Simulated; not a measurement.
# B3N6Li5Ge, a composed functional: a self-consistent calculation at fixed positions

Program: an electronic-structure code (development build), plane waves with its own PAW datasets. The cell is a crystal's, with a point defect. It was generated, and needn't be a real material.

## Input

Lengths are in Å, energies in eV and positions fractional. Keys for the starting density, mixing and convergence are left out.

```yaml
crystal:
  lattice:
    - [-3.285777, 3.288576, 3.281534]
    - [3.292053, -3.292555, 3.291789]
    - [3.280011, 3.286788, -3.285513]
  atoms:
    - { symbol: B, position: [0.995288, 0.496956, 0.495084] }
    - { symbol: B, position: [0.504288, 0.00088, 0.500566] }
    - { symbol: B, position: [0.507377, 0.502427, 0.005272] }
    - { symbol: "N", position: [0.999497, 0.320684, 0.317949] }
    - { symbol: "N", position: [0.317366, 0.995552, 0.31701] }
    - { symbol: "N", position: [0.001074, 0.681753, 0.681704] }
    - { symbol: "N", position: [0.686265, 4.0e-05, 0.684723] }
    - { symbol: "N", position: [0.322302, 0.323171, 0.002366] }
    - { symbol: "N", position: [0.680935, 0.680859, 0.998412] }
    - { symbol: Li, position: [0.997355, 0.998559, 0.001044] }
    - { symbol: Li, position: [0.499517, 0.495722, 0.4983] }
    - { symbol: Li, position: [0.501682, 0.996409, 0.999313] }
    - { symbol: Li, position: [0.000413, 0.000505, 0.499044] }
    - { symbol: Li, position: [0.002594, 0.503054, 0.00175] }
    - { symbol: Ge, position: [0.193234, 0.470342, 0.743018] }
kpoints:
  mp_grid: { grid: [4, 4, 4], shift: [0.5, 0.5, 0.5] }
magnetization:
  spin_polarized: false
scf:
  occupations: { method: methfessel_paxton, width: 0.0731 }
  lower_state_search: "off"
hamiltonian:
  pseudopotentials: { kind: paw }
  xc:
    exchange: { pbe: { weight: 1.0, kappa: 1.122, mu: 0.2272 } }
    correlation: pbesol
basis:
  ecutwfc: 420
```

## Result

- Free energy: -8120.2729 eV per cell, -541.3515 eV per atom (its zero depends on the PAW datasets)
- Energy extrapolated to zero smearing: -8120.2737 eV per cell
- Valence electrons: 68
- k-points at the start of the run: 32
- Spin: not polarised

Electrons near each atom are the smooth valence density's integral over a sphere (radii in Å: B 1.15, N 1.02, Li 1.40, Ge 1.40). The spheres may overlap, only waves up to 11 Å⁻¹ are summed, and the values aren't ionic charges.

| Atom | Electrons |
|---|---|
| B 1 | 6.47 |
| B 2 | 5.52 |
| B 3 | 6.07 |
| N 4 | 5.34 |
| N 5 | 5.25 |
| N 6 | 5.33 |
| N 7 | 5.23 |
| N 8 | 5.33 |
| N 9 | 5.29 |
| Li 10 | 3.60 |
| Li 11 | 2.79 |
| Li 12 | 2.82 |
| Li 13 | 2.95 |
| Li 14 | 3.08 |
| Ge 15 | 14.48 |

Long-wave Fourier components of the smooth valence density, as its integral over the cell times exp(-iG·r), in electrons:

| h k l | d, Å | Re | Im |
|---|---|---|---|
| 1 -1 0 | 4.652 | -0.26 | 11.5 |
| 0 1 0 | 4.652 | -9.49 | -1.90 |
| 0 1 -1 | 4.652 | 0.02 | 11.5 |
| 1 0 0 | 4.646 | 5.80 | -10.6 |
| 0 0 1 | 4.644 | 1.39 | 11.4 |
| 1 0 -1 | 4.643 | -8.97 | -3.50 |
| 1 -1 1 | 3.288 | -0.90 | -1.91 |
| 1 1 -1 | 3.287 | 17.9 | 4.91 |
| 1 -1 -1 | 3.286 | 19.1 | 1.23 |
| 1 -2 1 | 2.688 | -0.24 | 0.40 |
| 0 2 -1 | 2.687 | -6.00 | -8.51 |
| 1 -2 0 | 2.687 | -8.99 | -8.79 |
| 2 -1 0 | 2.684 | -1.57 | 4.78 |
| 1 1 0 | 2.683 | -13.2 | 7.84 |

This state isn't known to be the ground state.
